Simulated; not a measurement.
# MoKRb2F5, PBE: a self-consistent calculation at fixed positions

Program: an electronic-structure code (development build), plane waves with its own PAW datasets. The cell is a crystal's, with a point defect. It was generated, and needn't be a real material.

## Input

Lengths are in Å, energies in eV and positions fractional. Keys for the starting density, mixing and convergence are left out.

```yaml
crystal:
  lattice:
    - [-0.048056, 4.335325, 4.489722]
    - [4.512001, -0.177526, 4.619192]
    - [4.370651, 4.323444, -0.036175]
  atoms:
    - { symbol: Mo, position: [0.001336, 0.998412, 0.996797] }
    - { symbol: K, position: [0.497018, 0.498424, 0.506629] }
    - { symbol: Rb, position: [0.254244, 0.252403, 0.235419] }
    - { symbol: Rb, position: [0.749842, 0.742298, 0.759208] }
    - { symbol: F, position: [0.770859, 0.224088, 0.216607] }
    - { symbol: F, position: [0.232592, 0.772049, 0.221373] }
    - { symbol: F, position: [0.226187, 0.772285, 0.771862] }
    - { symbol: F, position: [0.772349, 0.227341, 0.777565] }
    - { symbol: F, position: [0.773532, 0.7784, 0.23114] }
kpoints:
  mp_grid: { grid: [4, 4, 4], shift: [0.5, 0.0, 0.5] }
magnetization:
  spin_polarized: false
scf:
  occupations: { method: fermi_dirac, width: 0.0103 }
  lower_state_search: "off"
hamiltonian:
  pseudopotentials: { kind: paw }
  xc: pbe
basis:
  ecutwfc: 420
```

## Result

- Free energy: -17075.0050 eV per cell, -1897.2228 eV per atom (its zero depends on the PAW datasets)
- Energy extrapolated to zero smearing: -17074.9972 eV per cell
- Valence electrons: 76
- k-points at the start of the run: 32
- Spin: not polarised

Electrons near each atom are the smooth valence density's integral over a sphere (radii in Å: Mo 1.40, K 1.40, Rb 1.40, F 0.96). The spheres may overlap, only waves up to 11 Å⁻¹ are summed, and the values aren't ionic charges.

| Atom | Electrons |
|---|---|
| Mo 1 | 12.91 |
| K 2 | 7.95 |
| Rb 3 | 7.45 |
| Rb 4 | 7.45 |
| F 5 | 6.72 |
| F 6 | 6.72 |
| F 7 | 6.72 |
| F 8 | 6.73 |
| F 9 | 6.71 |

Long-wave Fourier components of the smooth valence density, as its integral over the cell times exp(-iG·r), in electrons:

| h k l | d, Å | Re | Im |
|---|---|---|---|
| 0 1 0 | 5.351 | 8.63 | 6.46 |
| 1 0 0 | 5.152 | 8.15 | 6.10 |
| 0 0 1 | 5.129 | 10.3 | -5.80 |
| 1 1 1 | 5.073 | 9.34 | 6.70 |
| 1 1 0 | 4.569 | 24.2 | 2.19 |
| 0 1 1 | 4.462 | 12.0 | -1.19 |
| 1 0 1 | 4.413 | 11.9 | 0.41 |
| 0 1 -1 | 3.233 | 17.8 | 1.50 |
| 1 2 1 | 3.224 | 17.9 | 1.83 |
| 1 -1 0 | 3.206 | 6.47 | -0.03 |
| 1 0 -1 | 3.162 | 17.2 | 1.32 |
| 2 1 1 | 3.119 | 17.0 | 3.14 |
| 1 1 2 | 3.074 | 6.20 | -1.08 |
| 1 2 0 | 2.796 | 3.58 | -4.72 |

This state isn't known to be the ground state.
